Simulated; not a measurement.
# ThH2, r2SCAN: a self-consistent calculation at fixed positions

Program: an electronic-structure code (development build), plane waves with its own PAW datasets. The cell is strained, with displaced atoms. It was generated, and needn't be a real material.

## Input

Lengths are in Å, energies in eV and positions fractional. Keys for the starting density, mixing and convergence are left out.

```yaml
crystal:
  lattice:
    - [-2.00514, 2.022902, 2.586221]
    - [1.939369, -2.020832, 2.530922]
    - [2.098764, 2.114456, -2.584533]
  atoms:
    - { symbol: Th, position: [0.963775, 0.992307, 0.991297] }
    - { symbol: H, position: [0.748607, 0.201459, 0.436779] }
    - { symbol: H, position: [0.276992, 0.756115, 0.502406] }
kpoints:
  mp_grid: { grid: [6, 6, 6], shift: [0.5, 0.0, 0.0] }
magnetization:
  spin_polarized: false
scf:
  occupations: { method: fermi_dirac }
  lower_state_search: "off"
hamiltonian:
  pseudopotentials: { kind: paw }
  xc: r2scan
basis:
  ecutwfc: 500
```

## Result

- Free energy: -13277.8903 eV per cell, -4425.9634 eV per atom (its zero depends on the PAW datasets)
- Energy extrapolated to zero smearing: -13277.8730 eV per cell
- Valence electrons: 14
- k-points at the start of the run: 108
- Spin: not polarised

Electrons near each atom are the smooth valence density's integral over a sphere (radii in Å: Th 1.40, H 0.66). The spheres may overlap, only waves up to 11 Å⁻¹ are summed, and the values aren't ionic charges.

| Atom | Electrons |
|---|---|
| Th 1 | 8.49 |
| H 2 | 0.71 |
| H 3 | 0.70 |

Long-wave Fourier components of the smooth valence density, as its integral over the cell times exp(-iG·r), in electrons:

| h k l | d, Å | Re | Im |
|---|---|---|---|
| 1 0 0 | 3.218 | 3.98 | 0.98 |
| 0 1 -1 | 3.213 | 4.27 | -0.03 |
| 1 0 -1 | 3.209 | 3.96 | 0.79 |
| 0 1 0 | 3.128 | 4.24 | 0.21 |
| 0 0 1 | 2.956 | 2.32 | -0.08 |
| 1 -1 0 | 2.823 | 1.93 | 0.92 |
| 1 1 -1 | 2.558 | 1.32 | 0.79 |
| 1 -1 1 | 2.067 | 2.22 | 0.24 |
| 1 -1 -1 | 2.017 | 1.97 | -0.28 |
| 1 1 -2 | 1.952 | 1.81 | -0.17 |
| 1 1 0 | 1.917 | 1.70 | 0.28 |
| 2 0 -1 | 1.914 | 1.65 | -0.01 |
| 0 2 -1 | 1.877 | 1.63 | 0.11 |
| 0 1 -2 | 1.766 | 0.23 | 0.02 |

This state isn't known to be the ground state.
